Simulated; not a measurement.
# P4N2Li4LaNi2, a composed functional: a self-consistent calculation at fixed positions

Program: an electronic-structure code (development build), plane waves with its own PAW datasets. The cell is a stack of two films. It was generated, and needn't be a real material.

## Input

Lengths are in Å, energies in eV and positions fractional. Keys for the starting density, mixing and convergence are left out.

```yaml
crystal:
  lattice:
    - [3.752586, -0.00165, 0.019598]
    - [1.87387, 5.476125, 0.055921]
    - [0.054736, 0.08777, 10.58813]
  atoms:
    - { symbol: P, position: [0.905287, 0.725291, 0.048222] }
    - { symbol: P, position: [0.425229, 0.647323, 0.302406] }
    - { symbol: "N", position: [0.074452, 0.169495, 0.163169] }
    - { symbol: "N", position: [0.738373, 0.039486, 0.441651] }
    - { symbol: Li, position: [0.806077, 0.867133, 0.212917] }
    - { symbol: Li, position: [0.308923, 0.785686, 0.51342] }
    - { symbol: Li, position: [0.531251, 0.436187, 0.098814] }
    - { symbol: Li, position: [0.090521, 0.342932, 0.37797] }
    - { symbol: P, position: [0.700147, 0.083954, 0.901476] }
    - { symbol: P, position: [0.123792, 0.330872, 0.64545] }
    - { symbol: La, position: [0.413627, 0.672159, 0.758514] }
    - { symbol: Ni, position: [0.684661, 0.097647, 0.707151] }
    - { symbol: Ni, position: [0.164453, 0.261043, 0.854882] }
kpoints:
  mp_grid: { grid: [5, 4, 2], shift: [0.0, 0.5, 0.5] }
magnetization:
  spin_polarized: false
scf:
  occupations: { method: fermi_dirac }
  lower_state_search: "off"
hamiltonian:
  pseudopotentials: { kind: paw }
  xc: { exchange: r2scan, correlation: pbe }
basis:
  ecutwfc: 500
```

## Result

- Free energy: -22573.7012 eV per cell, -1736.4386 eV per atom (its zero depends on the PAW datasets)
- Energy extrapolated to zero smearing: -22573.5254 eV per cell
- Valence electrons: 89
- k-points at the start of the run: 20
- Spin: not polarised

Electrons near each atom are the smooth valence density's integral over a sphere (radii in Å: P 1.39, N 1.02, Li 1.40, La 1.40, Ni 1.38). The spheres may overlap, only waves up to 11 Å⁻¹ are summed, and the values aren't ionic charges.

| Atom | Electrons |
|---|---|
| P 1 | 4.27 |
| P 2 | 4.14 |
| N 3 | 4.27 |
| N 4 | 4.27 |
| Li 5 | 3.42 |
| Li 6 | 2.70 |
| Li 7 | 2.86 |
| Li 8 | 2.52 |
| P 9 | 5.16 |
| P 10 | 4.72 |
| La 11 | 8.26 |
| Ni 12 | 18.05 |
| Ni 13 | 18.11 |

Long-wave Fourier components of the smooth valence density, as its integral over the cell times exp(-iG·r), in electrons:

| h k l | d, Å | Re | Im |
|---|---|---|---|
| 0 0 1 | 10.587 | 6.55 | 29.1 |
| 0 1 0 | 5.476 | 12.4 | -21.4 |
| 0 0 2 | 5.293 | -22.9 | 5.93 |
| 0 1 1 | 4.898 | 13.6 | 1.83 |
| 0 1 -1 | 4.831 | -22.9 | -14.6 |
| 0 1 2 | 3.838 | 3.17 | 4.08 |
| 0 1 -2 | 3.775 | -13.5 | 12.1 |
| 1 0 0 | 3.551 | 0.91 | 0.47 |
| 1 1 0 | 3.549 | -5.49 | 7.86 |
| 0 0 3 | 3.529 | -6.81 | -12.0 |
| 1 1 1 | 3.380 | -15.9 | -12.2 |
| 1 0 1 | 3.371 | 6.92 | -13.0 |
| 1 0 -1 | 3.362 | 6.25 | -3.11 |
| 1 1 -1 | 3.349 | -0.58 | -1.40 |

This state isn't known to be the ground state.
